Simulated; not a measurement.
# O3V3, a composed functional: a self-consistent calculation at fixed positions

Program: an electronic-structure code (development build), plane waves with its own PAW datasets. The cell is a known structure type with other elements put in, then strained and with its atoms displaced. It was generated, and needn't be a real material.

## Input

Lengths are in Å, energies in eV and positions fractional. Keys for the starting density, mixing and convergence are left out.

```yaml
crystal:
  lattice:
    - [3.209474, -0.006325, 0.023348]
    - [-1.610215, 2.764957, -0.033876]
    - [0.053504, -0.058748, 7.348494]
  atoms:
    - { symbol: O, position: [0.295945, 0.306714, 0.974118] }
    - { symbol: O, position: [0.675612, 0.10418, 0.67925] }
    - { symbol: O, position: [0.988479, 0.577702, 0.328209] }
    - { symbol: V, position: [0.242098, 0.245754, 0.458315], spin: 2.0 }
    - { symbol: V, position: [0.601395, 0.85131, 0.155613], spin: -2.0 }
    - { symbol: V, position: [0.967752, 0.63232, 0.827183], spin: 2.0 }
kpoints:
  mp_grid: { grid: [6, 6, 3], shift: [0, 0, 0] }
magnetization:
  spin_polarized: true
scf:
  occupations: { method: fermi_dirac }
hamiltonian:
  pseudopotentials: { kind: paw }
  xc:
    exchange: pbe
    correlation: pbe
    exx: { coeff: 0.196, omega: 0.323 }
basis:
  ecutwfc: 420
```

## Result

- Free energy: -10439.2628 eV per cell, -1739.8771 eV per atom (its zero depends on the PAW datasets)
- Energy extrapolated to zero smearing: -10439.2598 eV per cell
- Valence electrons: 57
- k-points at the start of the run: 56
- Spin: collinear
- Total spin moment of the cell: about 3.0 μB

Electrons near each atom are the smooth valence density's integral over a sphere (radii in Å: O 0.95, V 1.40). The spheres may overlap, only waves up to 11 Å⁻¹ are summed, and the values aren't ionic charges. The spin moments are the program's own, from other spheres that don't overlap.

| Atom | Electrons | Spin moment, μB |
|---|---|---|
| O 1 | 5.76 | 0.01 |
| O 2 | 5.76 | 0.04 |
| O 3 | 5.80 | 0.02 |
| V 4 | 12.36 | 1.95 |
| V 5 | 12.24 | -1.95 |
| V 6 | 12.70 | 1.83 |

Long-wave Fourier components of the smooth valence density, as its integral over the cell times exp(-iG·r), in electrons:

| h k l | d, Å | Re | Im |
|---|---|---|---|
| 0 0 1 | 7.347 | 1.22 | -1.31 |
| 0 0 2 | 3.674 | -1.94 | 5.66 |
| 1 -1 0 | 2.779 | 0.70 | 1.17 |
| 1 0 0 | 2.770 | 2.94 | -1.56 |
| 0 1 0 | 2.761 | -2.30 | -0.34 |
| 1 -1 1 | 2.618 | 6.69 | -3.54 |
| 0 1 -1 | 2.599 | -3.91 | 12.1 |
| 1 0 1 | 2.596 | -4.58 | 11.0 |
| 1 0 -1 | 2.588 | -0.54 | -1.16 |
| 1 -1 -1 | 2.582 | -10.4 | 6.58 |
| 0 1 1 | 2.571 | 1.44 | 7.26 |
| 0 0 3 | 2.449 | -8.16 | -6.11 |
| 1 -1 2 | 2.239 | 27.8 | 2.72 |
| 0 1 -2 | 2.224 | -2.19 | -0.78 |

This state isn't known to be the ground state.
